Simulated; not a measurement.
# ThIn3, HSE06 with spin-orbit coupling: a self-consistent calculation at fixed positions

Program: an electronic-structure code (development build), plane waves with its own PAW datasets. The cell is strained, with displaced atoms. It was generated, and needn't be a real material.

## Input

Lengths are in Å, energies in eV and positions fractional. Keys for the starting density, mixing and convergence are left out.

```yaml
crystal:
  lattice:
    - [4.988923, 0.001827, -0.014785]
    - [0.001827, 5.02416, 0.008817]
    - [-0.014785, 0.008817, 5.028827]
  atoms:
    - { symbol: Th, position: [0.002489, 0.004454, 0.000481] }
    - { symbol: In, position: [0.047931, 0.479876, 0.509089] }
    - { symbol: In, position: [0.468798, 0.002296, 0.52259] }
    - { symbol: In, position: [0.477884, 0.49317, 0.971314] }
kpoints:
  mp_grid: { grid: [2, 2, 2], shift: [0, 0, 0] }
magnetization:
  noncollinear: true
  spin_orbit: true
scf:
  occupations: { method: fermi_dirac, width: 0.0116 }
hamiltonian:
  pseudopotentials: { kind: paw_fr }
  xc: hse06
basis:
  ecutwfc: 420
```

## Result

The hybrid ran on the mesh above. Its free energy and density were then corrected to a 4×4×4 mesh, by adding the change that a PBE run showed between the two meshes.

- Free energy: -30068.4937 eV per cell, -7517.1234 eV per atom (its zero depends on the PAW datasets)
- Valence electrons: 51
- k-points at the start of the run: 8
- Spin: spinor wavefunctions, with every site's spin moment under 0.01 μB

Electrons near each atom are the smooth valence density's integral over a sphere (radii in Å: Th 1.40, In 1.40). The spheres may overlap, only waves up to 11 Å⁻¹ are summed, and the values aren't ionic charges.

| Atom | Electrons |
|---|---|
| Th 1 | 8.32 |
| In 2 | 11.37 |
| In 3 | 11.37 |
| In 4 | 11.37 |

Long-wave Fourier components of the smooth valence density, as its integral over the cell times exp(-iG·r), in electrons:

| h k l | d, Å | Re | Im |
|---|---|---|---|
| 0 0 1 | 5.029 | -2.83 | 3.91 |
| 0 1 0 | 5.024 | -2.75 | -2.13 |
| 1 0 0 | 4.989 | -3.02 | -6.66 |
| 0 1 1 | 3.561 | -3.46 | -0.11 |
| 1 0 -1 | 3.552 | -3.98 | 5.18 |
| 0 1 -1 | 3.548 | -3.76 | 1.48 |
| 1 1 0 | 3.541 | -3.66 | 1.21 |
| 1 -1 0 | 3.539 | -2.85 | 2.62 |
| 1 0 1 | 3.531 | -2.79 | 0.67 |
| 1 -1 -1 | 2.903 | 24.4 | -0.71 |
| 1 1 -1 | 2.898 | 24.9 | 1.30 |
| 1 1 1 | 2.893 | 24.5 | 1.03 |
| 1 -1 1 | 2.885 | 24.0 | -0.86 |
| 0 0 2 | 2.514 | 20.7 | -0.20 |

A later search on this cell and these settings reached a state 2.0 meV per atom lower, so the state above isn't the ground state.
